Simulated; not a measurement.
# Rb2Hf2F12, a composed functional: a self-consistent calculation at fixed positions

Program: an electronic-structure code (development build), plane waves with its own PAW datasets. The cell is a known structure type with other elements put in, then strained and with its atoms displaced. It was generated, and needn't be a real material.

## Input

Lengths are in Å, energies in eV and positions fractional. Keys for the starting density, mixing and convergence are left out.

```yaml
crystal:
  lattice:
    - [3.795826, 5.532326, 0.054674]
    - [3.815816, -5.545845, 0.040801]
    - [-0.068501, -0.006732, -5.715139]
  atoms:
    - { symbol: Rb, position: [0.238781, 0.770142, 0.54772] }
    - { symbol: Rb, position: [0.732553, 0.245239, 0.420521] }
    - { symbol: Hf, position: [0.25171, 0.237468, 0.991097] }
    - { symbol: Hf, position: [0.755107, 0.742555, 0.004714] }
    - { symbol: F, position: [0.434281, 0.563143, 0.83335] }
    - { symbol: F, position: [0.068272, 0.929222, 0.865586] }
    - { symbol: F, position: [0.574918, 0.429197, 0.139096] }
    - { symbol: F, position: [0.942979, 0.068276, 0.156013] }
    - { symbol: F, position: [0.674784, 0.914601, 0.747589] }
    - { symbol: F, position: [0.812793, 0.558203, 0.747036] }
    - { symbol: F, position: [0.921944, 0.676914, 0.241767] }
    - { symbol: F, position: [0.575396, 0.819547, 0.245858] }
    - { symbol: F, position: [0.298157, 0.056832, 0.249603] }
    - { symbol: F, position: [0.182409, 0.44088, 0.257352] }
    - { symbol: F, position: [0.057612, 0.302019, 0.76417] }
    - { symbol: F, position: [0.432237, 0.178176, 0.767741] }
kpoints:
  mp_grid: { grid: [3, 3, 3], shift: [0.0, 0.0, 0.5] }
magnetization:
  spin_polarized: false
scf:
  occupations: { method: gaussian, width: 0.0101 }
  lower_state_search: "off"
hamiltonian:
  pseudopotentials: { kind: paw }
  xc: { exchange: { rpbe: 0.34, b88: 0.66 }, correlation: lyp }
basis:
  ecutwfc: 420
```

## Result

- Free energy: -47776.7252 eV per cell, -2986.0453 eV per atom (its zero depends on the PAW datasets)
- Energy extrapolated to zero smearing: -47776.7240 eV per cell
- Valence electrons: 154
- k-points at the start of the run: 14
- Spin: not polarised

Electrons near each atom are the smooth valence density's integral over a sphere (radii in Å: Rb 1.40, Hf 1.40, F 0.96). The spheres may overlap, only waves up to 11 Å⁻¹ are summed, and the values aren't ionic charges.

| Atom | Electrons |
|---|---|
| Rb 1 | 7.52 |
| Rb 2 | 7.51 |
| Hf 3 | 24.37 |
| Hf 4 | 24.36 |
| F 5 | 6.65 |
| F 6 | 6.75 |
| F 7 | 6.73 |
| F 8 | 6.69 |
| F 9 | 6.64 |
| F 10 | 6.66 |
| F 11 | 6.76 |
| F 12 | 6.67 |
| F 13 | 6.70 |
| F 14 | 6.59 |
| F 15 | 6.68 |
| F 16 | 6.75 |

Long-wave Fourier components of the smooth valence density, as its integral over the cell times exp(-iG·r), in electrons:

| h k l | d, Å | Re | Im |
|---|---|---|---|
| 0 1 0 | 6.283 | 1.94 | 0.55 |
| 1 0 0 | 6.262 | 0.85 | 0.60 |
| 0 0 1 | 5.714 | 48.9 | -0.63 |
| 1 -1 0 | 5.539 | 48.9 | -6.52 |
| 0 1 -1 | 4.268 | -1.24 | -0.66 |
| 1 0 -1 | 4.267 | -0.86 | 2.16 |
| 0 1 1 | 4.188 | 2.40 | -1.83 |
| 1 0 1 | 4.176 | 3.01 | -1.46 |
| 1 -1 -1 | 3.982 | 59.7 | -5.67 |
| 1 -1 1 | 3.972 | 59.0 | -2.57 |
| 1 1 0 | 3.805 | -39.7 | -4.29 |
| 1 -2 0 | 3.327 | 1.21 | -0.50 |
| 2 -1 0 | 3.317 | 0.23 | -0.13 |
| 1 1 -1 | 3.204 | -32.6 | -0.90 |

This state isn't known to be the ground state.
